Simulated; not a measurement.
# Hf2Si2Se2, a composed functional: a self-consistent calculation at fixed positions

Program: an electronic-structure code (development build), plane waves with its own PAW datasets. The cell matches entry 1538433 of the Crystallography Open Database, at 1.040 times its volume per atom.

## Input

Lengths are in Å, energies in eV and positions fractional. Keys for the starting density, mixing and convergence are left out.

```yaml
crystal:
  lattice:
    - [3.677571, 0.0, 0.0]
    - [0.0, 3.677571, 0.0]
    - [0.0, 0.0, 8.429034]
  atoms:
    - { symbol: Hf, position: [0.0, 0.5, 0.259] }
    - { symbol: Hf, position: [0.5, 0.0, 0.741] }
    - { symbol: Si, position: [0.0, 0.0, 0.0] }
    - { symbol: Si, position: [0.5, 0.5, 0.0] }
    - { symbol: Se, position: [0.0, 0.5, 0.615] }
    - { symbol: Se, position: [0.5, 0.0, 0.385] }
kpoints:
  mp_grid: { grid: [5, 5, 2], shift: [0.0, 0.0, 0.5] }
magnetization:
  spin_polarized: false
scf:
  occupations: { method: fermi_dirac, width: 0.01 }
  lower_state_search: "off"
hamiltonian:
  pseudopotentials: { kind: paw }
  xc: { exchange: r2scan, correlation: pbesol }
basis:
  ecutwfc: 500
```

## Result

- Free energy: -43747.4676 eV per cell, -7291.2446 eV per atom (its zero depends on the PAW datasets)
- Energy extrapolated to zero smearing: -43747.4666 eV per cell
- Valence electrons: 92
- k-points at the start of the run: 6
- Spin: not polarised

Electrons near each atom are the smooth valence density's integral over a sphere (radii in Å: Hf 1.40, Si 1.40, Se 1.40). The spheres may overlap, only waves up to 11 Å⁻¹ are summed, and the values aren't ionic charges.

| Atom | Electrons |
|---|---|
| Hf 1 | 23.84 |
| Hf 2 | 23.84 |
| Si 3 | 3.49 |
| Si 4 | 3.49 |
| Se 5 | 15.26 |
| Se 6 | 15.26 |

Long-wave Fourier components of the smooth valence density, as its integral over the cell times exp(-iG·r), in electrons:

| h k l | d, Å | Re | Im |
|---|---|---|---|
| 0 0 1 | 8.429 | -18.6 | 0.00 |
| 0 0 2 | 4.215 | -33.6 | 0.00 |
| 0 1 1 | 3.371 | 0.00 | 21.7 |
| 0 1 -1 | 3.371 | 0.00 | -21.7 |
| 1 0 1 | 3.371 | 0.00 | -21.7 |
| 1 0 -1 | 3.371 | 0.00 | 21.7 |
| 0 0 3 | 2.810 | 18.8 | 0.00 |
| 0 1 2 | 2.771 | 0.00 | 17.0 |
| 0 1 -2 | 2.771 | 0.00 | -17.0 |
| 1 0 2 | 2.771 | 0.00 | -17.0 |
| 1 0 -2 | 2.771 | 0.00 | 17.0 |
| 1 1 0 | 2.600 | -49.7 | 0.00 |
| 1 -1 0 | 2.600 | -49.7 | 0.00 |
| 1 1 1 | 2.485 | 17.0 | 0.00 |

This state isn't known to be the ground state.
